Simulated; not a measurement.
# Ce2Cr2S8, PBE: a self-consistent calculation at fixed positions

Program: an electronic-structure code (development build), plane waves with its own PAW datasets. The cell is a known structure type with other elements put in, then strained and with its atoms displaced. It was generated, and needn't be a real material.

## Input

Lengths are in Å, energies in eV and positions fractional. Keys for the starting density, mixing and convergence are left out.

```yaml
crystal:
  lattice:
    - [-0.025792, 6.097156, 0.018]
    - [6.106008, -0.025792, -0.033713]
    - [3.080279, 3.014234, -7.192674]
  atoms:
    - { symbol: Ce, position: [0.8956, 0.678057, 0.716494] }
    - { symbol: Ce, position: [0.12294, 0.344361, 0.265572] }
    - { symbol: Cr, position: [0.394159, 0.135436, 0.739304] }
    - { symbol: Cr, position: [0.627917, 0.859729, 0.244879] }
    - { symbol: S, position: [0.128995, 0.236099, 0.90455] }
    - { symbol: S, position: [0.769254, 0.951972, 0.41873] }
    - { symbol: S, position: [0.433216, 0.802045, 0.900625] }
    - { symbol: S, position: [0.309195, 0.668995, 0.400237] }
    - { symbol: S, position: [0.842574, 0.709903, 0.080895] }
    - { symbol: S, position: [0.233865, 0.06429, 0.599317] }
    - { symbol: S, position: [0.570197, 0.204102, 0.086306] }
    - { symbol: S, position: [0.708209, 0.370755, 0.592495] }
kpoints:
  mp_grid: { grid: [3, 3, 3], shift: [0.0, 0.5, 0.5] }
magnetization:
  spin_polarized: false
scf:
  occupations: { method: fermi_dirac }
  lower_state_search: "off"
hamiltonian:
  pseudopotentials: { kind: paw }
  xc: pbe
basis:
  ecutwfc: 420
```

## Result

- Free energy: -27132.5185 eV per cell, -2261.0432 eV per atom (its zero depends on the PAW datasets)
- Energy extrapolated to zero smearing: -27132.1255 eV per cell
- Valence electrons: 100
- k-points at the start of the run: 14
- Spin: not polarised

Electrons near each atom are the smooth valence density's integral over a sphere (radii in Å: Ce 1.40, Cr 1.40, S 1.32). The spheres may overlap, only waves up to 11 Å⁻¹ are summed, and the values aren't ionic charges.

| Atom | Electrons |
|---|---|
| Ce 1 | 9.25 |
| Ce 2 | 9.20 |
| Cr 3 | 14.87 |
| Cr 4 | 14.46 |
| S 5 | 5.45 |
| S 6 | 5.44 |
| S 7 | 5.42 |
| S 8 | 5.56 |
| S 9 | 5.44 |
| S 10 | 5.69 |
| S 11 | 5.33 |
| S 12 | 5.46 |

Long-wave Fourier components of the smooth valence density, as its integral over the cell times exp(-iG·r), in electrons:

| h k l | d, Å | Re | Im |
|---|---|---|---|
| 0 0 1 | 7.184 | -3.27 | 0.89 |
| 0 1 1 | 5.642 | 9.66 | 1.93 |
| 1 0 0 | 5.624 | -9.76 | 1.31 |
| 1 0 1 | 5.601 | 8.77 | 0.52 |
| 0 1 0 | 5.597 | 12.7 | 0.90 |
| 1 -1 0 | 4.332 | 2.80 | -0.80 |
| 1 1 1 | 4.296 | -2.08 | -0.71 |
| 0 1 2 | 3.789 | -10.8 | 0.51 |
| 1 0 -1 | 3.777 | -12.4 | 0.60 |
| 1 0 2 | 3.756 | 15.3 | 2.10 |
| 0 1 -1 | 3.748 | -10.3 | -1.82 |
| 1 -1 -1 | 3.730 | -33.3 | 1.88 |
| 1 1 2 | 3.693 | 34.0 | 2.64 |
| 1 -1 1 | 3.691 | 34.6 | 0.26 |

This state isn't known to be the ground state.
